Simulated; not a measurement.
# Lu2Si2O7, r2SCAN: a self-consistent calculation at fixed positions

Program: an electronic-structure code (development build), plane waves with its own PAW datasets. The cell is a slab in vacuum. It was generated, and needn't be a real material.

## Input

Lengths are in Å, energies in eV and positions fractional. Keys for the starting density, mixing and convergence are left out.

```yaml
crystal:
  lattice:
    - [5.602811, 0.0, 0.0]
    - [-1.653466, 5.519274, 0.0]
    - [0.0, 0.0, 13.86828]
  atoms:
    - { symbol: Lu, position: [0.44402, 0.841465, 0.308318] }
    - { symbol: Lu, position: [0.836392, 0.445076, 0.302434] }
    - { symbol: Si, position: [0.29117, 0.302521, 0.165374] }
    - { symbol: Si, position: [0.826126, 0.837752, 0.104181] }
    - { symbol: O, position: [0.060321, 0.059768, 0.129801] }
    - { symbol: O, position: [0.420592, 0.41725, 0.061025] }
    - { symbol: O, position: [0.719466, 0.728045, 0.207643] }
    - { symbol: O, position: [0.505915, 0.19369, 0.229628] }
    - { symbol: O, position: [0.924907, 0.612116, 0.031523] }
    - { symbol: O, position: [0.64163, 0.91826, 0.035034] }
    - { symbol: O, position: [0.199567, 0.50384, 0.233908] }
kpoints:
  mp_grid: { grid: [4, 3, 1], shift: [0.0, 0.5, 0.0] }
magnetization:
  spin_polarized: false
scf:
  occupations: { method: gaussian, width: 0.0466 }
  lower_state_search: "off"
hamiltonian:
  pseudopotentials: { kind: paw }
  xc: r2scan
basis:
  ecutwfc: 500
```

## Result

- Free energy: -34745.5208 eV per cell, -3158.6837 eV per atom (its zero depends on the PAW datasets)
- Energy extrapolated to zero smearing: -34745.5117 eV per cell
- Valence electrons: 100
- k-points at the start of the run: 7
- Spin: not polarised

Electrons near each atom are the smooth valence density's integral over a sphere (radii in Å: Lu 1.40, Si 1.40, O 0.95). The spheres may overlap, only waves up to 11 Å⁻¹ are summed, and the values aren't ionic charges.

| Atom | Electrons |
|---|---|
| Lu 1 | 22.69 |
| Lu 2 | 22.75 |
| Si 3 | 6.02 |
| Si 4 | 6.96 |
| O 5 | 5.96 |
| O 6 | 5.56 |
| O 7 | 5.86 |
| O 8 | 5.78 |
| O 9 | 5.37 |
| O 10 | 5.62 |
| O 11 | 5.83 |

Long-wave Fourier components of the smooth valence density, as its integral over the cell times exp(-iG·r), in electrons:

| h k l | d, Å | Re | Im |
|---|---|---|---|
| 0 0 1 | 13.868 | 12.8 | -77.4 |
| 0 0 2 | 6.934 | -37.0 | 3.71 |
| 0 1 0 | 5.519 | -11.5 | 12.6 |
| 1 0 0 | 5.367 | -11.8 | 13.4 |
| 0 1 1 | 5.128 | 10.3 | 9.44 |
| 0 1 -1 | 5.128 | -6.27 | -10.9 |
| 1 0 1 | 5.005 | 12.4 | 11.5 |
| 1 0 -1 | 5.005 | -5.38 | -9.83 |
| 0 0 3 | 4.623 | 32.0 | 18.1 |
| 1 -1 0 | 4.556 | -18.8 | 0.33 |
| 1 -1 1 | 4.329 | 19.7 | 20.5 |
| 1 -1 -1 | 4.329 | 19.8 | -20.2 |
| 0 1 2 | 4.318 | 1.25 | -7.97 |
| 0 1 -2 | 4.318 | 15.4 | 3.75 |

This state isn't known to be the ground state.
